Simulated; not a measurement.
# Fe4As2, r2SCAN: a self-consistent calculation at fixed positions

Program: an electronic-structure code (development build), plane waves with its own PAW datasets. The cell matches entry 1011298 of the Crystallography Open Database, at 1.017 times its volume per atom.

## Input

Lengths are in Å, energies in eV and positions fractional. Keys for the starting density, mixing and convergence are left out.

```yaml
crystal:
  lattice:
    - [3.647959, 0.0, 0.0]
    - [0.0, 3.647959, 0.0]
    - [0.0, 0.0, 6.007516]
  atoms:
    - { symbol: Fe, position: [0.0, 0.0, 0.0] }
    - { symbol: Fe, position: [0.5, 0.5, 0.0] }
    - { symbol: Fe, position: [0.0, 0.5, 0.33] }
    - { symbol: Fe, position: [0.5, 0.0, 0.67] }
    - { symbol: As, position: [0.0, 0.5, 0.735] }
    - { symbol: As, position: [0.5, 0.0, 0.265] }
kpoints:
  mp_grid: { grid: [5, 5, 3], shift: [0.0, 0.0, 0.0] }
magnetization:
  spin_polarized: false
scf:
  occupations: { method: fermi_dirac, width: 0.0998 }
  lower_state_search: "off"
hamiltonian:
  pseudopotentials: { kind: paw }
  xc: r2scan
basis:
  ecutwfc: 500
```

## Result

- Free energy: -27669.6455 eV per cell, -4611.6076 eV per atom (its zero depends on the PAW datasets)
- Energy extrapolated to zero smearing: -27669.4362 eV per cell
- Valence electrons: 94
- k-points at the start of the run: 12
- Spin: not polarised

Electrons near each atom are the smooth valence density's integral over a sphere (radii in Å: Fe 1.40, As 1.40). The spheres may overlap, only waves up to 11 Å⁻¹ are summed, and the values aren't ionic charges.

| Atom | Electrons |
|---|---|
| Fe 1 | 16.16 |
| Fe 2 | 16.16 |
| Fe 3 | 15.66 |
| Fe 4 | 15.66 |
| As 5 | 14.52 |
| As 6 | 14.52 |

Long-wave Fourier components of the smooth valence density, as its integral over the cell times exp(-iG·r), in electrons:

| h k l | d, Å | Re | Im |
|---|---|---|---|
| 0 0 1 | 6.008 | 12.7 | 0.00 |
| 0 1 1 | 3.118 | 0.00 | 0.06 |
| 0 1 -1 | 3.118 | 0.00 | -0.06 |
| 1 0 1 | 3.118 | 0.00 | -0.06 |
| 1 0 -1 | 3.118 | 0.00 | 0.06 |
| 0 0 2 | 3.004 | -9.04 | 0.00 |
| 1 1 0 | 2.579 | -18.0 | 0.00 |
| 1 -1 0 | 2.579 | -18.0 | 0.00 |
| 1 1 1 | 2.370 | 30.5 | 0.00 |
| 1 1 -1 | 2.370 | 30.5 | 0.00 |
| 1 -1 1 | 2.370 | 30.5 | 0.00 |
| 1 -1 -1 | 2.370 | 30.5 | 0.00 |
| 0 1 2 | 2.319 | 0.00 | -13.1 |
| 0 1 -2 | 2.319 | 0.00 | 13.1 |

This state isn't known to be the ground state.
